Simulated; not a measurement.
# NaNbO3, a composed functional: a self-consistent calculation at fixed positions

Program: an electronic-structure code (development build), plane waves with its own PAW datasets. The cell matches entry 5910011 of the Crystallography Open Database, at 0.964 times its volume per atom.

## Input

Lengths are in Å, energies in eV and positions fractional. Keys for the starting density, mixing and convergence are left out.

```yaml
crystal:
  lattice:
    - [3.84253148, 0.0, 0.0]
    - [0.0, 3.84253148, 0.0]
    - [0.0, 0.0, 3.84253148]
  atoms:
    - { symbol: Na, position: [0.0, 0.0, 0.0] }
    - { symbol: Nb, position: [0.5, 0.5, 0.5] }
    - { symbol: O, position: [0.5, 0.5, 0.0] }
    - { symbol: O, position: [0.0, 0.5, 0.5] }
    - { symbol: O, position: [0.5, 0.0, 0.5] }
kpoints:
  mp_grid: { grid: [5, 5, 5], shift: [0.5, 0.5, 0.5] }
magnetization:
  spin_polarized: false
scf:
  occupations: { method: fermi_dirac, width: 0.1207 }
  lower_state_search: "off"
hamiltonian:
  pseudopotentials: { kind: paw }
  xc:
    exchange: { pbe: { weight: 1.0, kappa: 0.875, mu: 0.1707 } }
    correlation: lda
basis:
  ecutwfc: 420
```

## Result

- Free energy: -7778.2951 eV per cell, -1555.6590 eV per atom (its zero depends on the PAW datasets)
- Energy extrapolated to zero smearing: -7778.2951 eV per cell
- Valence electrons: 40
- k-points at the start of the run: 10
- Spin: not polarised

Electrons near each atom are the smooth valence density's integral over a sphere (radii in Å: Na 1.40, Nb 1.40, O 0.95). The spheres may overlap, only waves up to 11 Å⁻¹ are summed, and the values aren't ionic charges.

| Atom | Electrons |
|---|---|
| Na 1 | 8.25 |
| Nb 2 | 12.58 |
| O 3 | 5.87 |
| O 4 | 5.87 |
| O 5 | 5.87 |

Long-wave Fourier components of the smooth valence density, as its integral over the cell times exp(-iG·r), in electrons:

| h k l | d, Å | Re | Im |
|---|---|---|---|
| 0 0 1 | 3.842 | -6.15 | 0.00 |
| 0 1 0 | 3.842 | -6.15 | 0.00 |
| 1 0 0 | 3.842 | -6.15 | 0.00 |
| 0 1 1 | 2.717 | 8.04 | 0.00 |
| 0 1 -1 | 2.717 | 8.04 | 0.00 |
| 1 0 1 | 2.717 | 8.04 | 0.00 |
| 1 0 -1 | 2.717 | 8.04 | 0.00 |
| 1 1 0 | 2.717 | 8.04 | 0.00 |
| 1 -1 0 | 2.717 | 8.04 | 0.00 |
| 1 1 1 | 2.219 | 11.8 | 0.00 |
| 1 1 -1 | 2.219 | 11.8 | 0.00 |
| 1 -1 1 | 2.219 | 11.8 | 0.00 |
| 1 -1 -1 | 2.219 | 11.8 | 0.00 |
| 0 0 2 | 1.921 | 17.4 | 0.00 |

This state isn't known to be the ground state.
